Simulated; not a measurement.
# GdBr2, r2SCAN: a self-consistent calculation at fixed positions

Program: an electronic-structure code (development build), plane waves with its own PAW datasets. The cell is a known structure type with other elements put in, at an estimated volume. It was generated, and needn't be a real material.

## Input

Lengths are in Å, energies in eV and positions fractional. Keys for the starting density, mixing and convergence are left out.

```yaml
crystal:
  lattice:
    - [0.0, 3.454265, 3.454265]
    - [3.454265, 0.0, 3.454265]
    - [3.454265, 3.454265, 0.0]
  atoms:
    - { symbol: Gd, position: [0.0, 0.0, 0.0] }
    - { symbol: Br, position: [0.25, 0.25, 0.25] }
    - { symbol: Br, position: [0.75, 0.75, 0.75] }
kpoints:
  mp_grid: { grid: [5, 5, 5], shift: [0.0, 0.0, 0.0] }
magnetization:
  spin_polarized: false
scf:
  occupations: { method: fermi_dirac }
  lower_state_search: "off"
hamiltonian:
  pseudopotentials: { kind: paw }
  xc: r2scan
basis:
  ecutwfc: 500
```

## Result

- Free energy: -14929.3108 eV per cell, -4976.4369 eV per atom (its zero depends on the PAW datasets)
- Energy extrapolated to zero smearing: -14929.1292 eV per cell
- Valence electrons: 32
- k-points at the start of the run: 10
- Spin: not polarised

Electrons near each atom are the smooth valence density's integral over a sphere (radii in Å: Gd 1.40, Br 1.40). The spheres may overlap, only waves up to 11 Å⁻¹ are summed, and the values aren't ionic charges.

| Atom | Electrons |
|---|---|
| Gd 1 | 15.86 |
| Br 2 | 6.24 |
| Br 3 | 6.24 |

Long-wave Fourier components of the smooth valence density, as its integral over the cell times exp(-iG·r), in electrons:

| h k l | d, Å | Re | Im |
|---|---|---|---|
| 0 0 1 | 3.989 | 12.9 | 0.00 |
| 0 1 0 | 3.989 | 12.9 | 0.00 |
| 1 0 0 | 3.989 | 12.9 | 0.00 |
| 1 1 1 | 3.989 | 12.9 | 0.00 |
| 0 1 1 | 3.454 | 4.51 | 0.00 |
| 1 0 1 | 3.454 | 4.51 | 0.00 |
| 1 1 0 | 3.454 | 4.51 | 0.00 |
| 0 1 -1 | 2.442 | 12.3 | 0.00 |
| 1 0 -1 | 2.442 | 12.3 | 0.00 |
| 1 1 2 | 2.442 | 12.3 | 0.00 |
| 1 -1 0 | 2.442 | 12.3 | 0.00 |
| 1 2 1 | 2.442 | 12.3 | 0.00 |
| 2 1 1 | 2.442 | 12.3 | 0.00 |
| 0 1 2 | 2.083 | 7.13 | 0.00 |

A later search on this cell and these settings reached a state 359 meV per atom lower, so the state above isn't the ground state.
